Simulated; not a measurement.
# Rh4Sr2B4, PBE: a self-consistent calculation at fixed positions

Program: an electronic-structure code (development build), plane waves with its own PAW datasets. The cell is strained, with displaced atoms. It was generated, and needn't be a real material.

## Input

Lengths are in Å, energies in eV and positions fractional. Keys for the starting density, mixing and convergence are left out.

```yaml
crystal:
  lattice:
    - [-0.064146, 4.670096, 3.066275]
    - [0.030644, -4.634092, 3.009771]
    - [5.298071, -0.071816, -3.067872]
  atoms:
    - { symbol: Rh, position: [0.365803, 0.375019, 0.737433] }
    - { symbol: Rh, position: [0.635436, 0.624939, 0.265202] }
    - { symbol: Rh, position: [0.373458, 0.875508, 0.751794] }
    - { symbol: Rh, position: [0.126918, 0.631033, 0.240922] }
    - { symbol: Sr, position: [0.993267, 0.996662, 0.000707] }
    - { symbol: Sr, position: [0.758819, 0.259123, 0.508007] }
    - { symbol: B, position: [0.338545, 0.674695, 0.007049] }
    - { symbol: B, position: [0.678852, 0.334575, 0.996082] }
    - { symbol: B, position: [0.431824, 0.574914, 0.499162] }
    - { symbol: B, position: [0.07867, 0.923356, 0.500416] }
kpoints:
  mp_grid: { grid: [4, 4, 4], shift: [0.5, 0.0, 0.0] }
magnetization:
  spin_polarized: false
scf:
  occupations: { method: fermi_dirac }
  lower_state_search: "off"
hamiltonian:
  pseudopotentials: { kind: paw }
  xc: pbe
basis:
  ecutwfc: 420
```

## Result

- Free energy: -33329.0588 eV per cell, -3332.9059 eV per atom (its zero depends on the PAW datasets)
- Energy extrapolated to zero smearing: -33329.0155 eV per cell
- Valence electrons: 100
- k-points at the start of the run: 32
- Spin: not polarised

Electrons near each atom are the smooth valence density's integral over a sphere (radii in Å: Rh 1.40, Sr 1.40, B 1.15). The spheres may overlap, only waves up to 11 Å⁻¹ are summed, and the values aren't ionic charges.

| Atom | Electrons |
|---|---|
| Rh 1 | 16.75 |
| Rh 2 | 16.75 |
| Rh 3 | 16.70 |
| Rh 4 | 16.71 |
| Sr 5 | 8.13 |
| Sr 6 | 8.14 |
| B 7 | 3.01 |
| B 8 | 2.97 |
| B 9 | 3.02 |
| B 10 | 3.09 |

Long-wave Fourier components of the smooth valence density, as its integral over the cell times exp(-iG·r), in electrons:

| h k l | d, Å | Re | Im |
|---|---|---|---|
| 0 0 1 | 5.280 | -1.53 | 0.34 |
| 1 -1 0 | 4.651 | 0.17 | -0.56 |
| 1 0 -1 | 4.640 | -13.7 | 14.0 |
| 1 0 0 | 4.567 | -13.2 | -14.3 |
| 0 1 0 | 4.566 | -14.7 | 15.2 |
| 0 1 -1 | 4.559 | -13.8 | -13.5 |
| 1 -1 -1 | 3.526 | 5.66 | 0.55 |
| 1 -1 1 | 3.456 | 2.51 | -0.04 |
| 1 1 -1 | 3.038 | 0.03 | 1.54 |
| 1 0 -2 | 2.928 | 20.3 | 19.8 |
| 0 1 1 | 2.892 | 19.6 | 18.1 |
| 0 1 -2 | 2.887 | 19.1 | -18.6 |
| 1 0 1 | 2.873 | 19.6 | -18.1 |
| 2 -1 -1 | 2.699 | -7.87 | -6.84 |

This state isn't known to be the ground state.
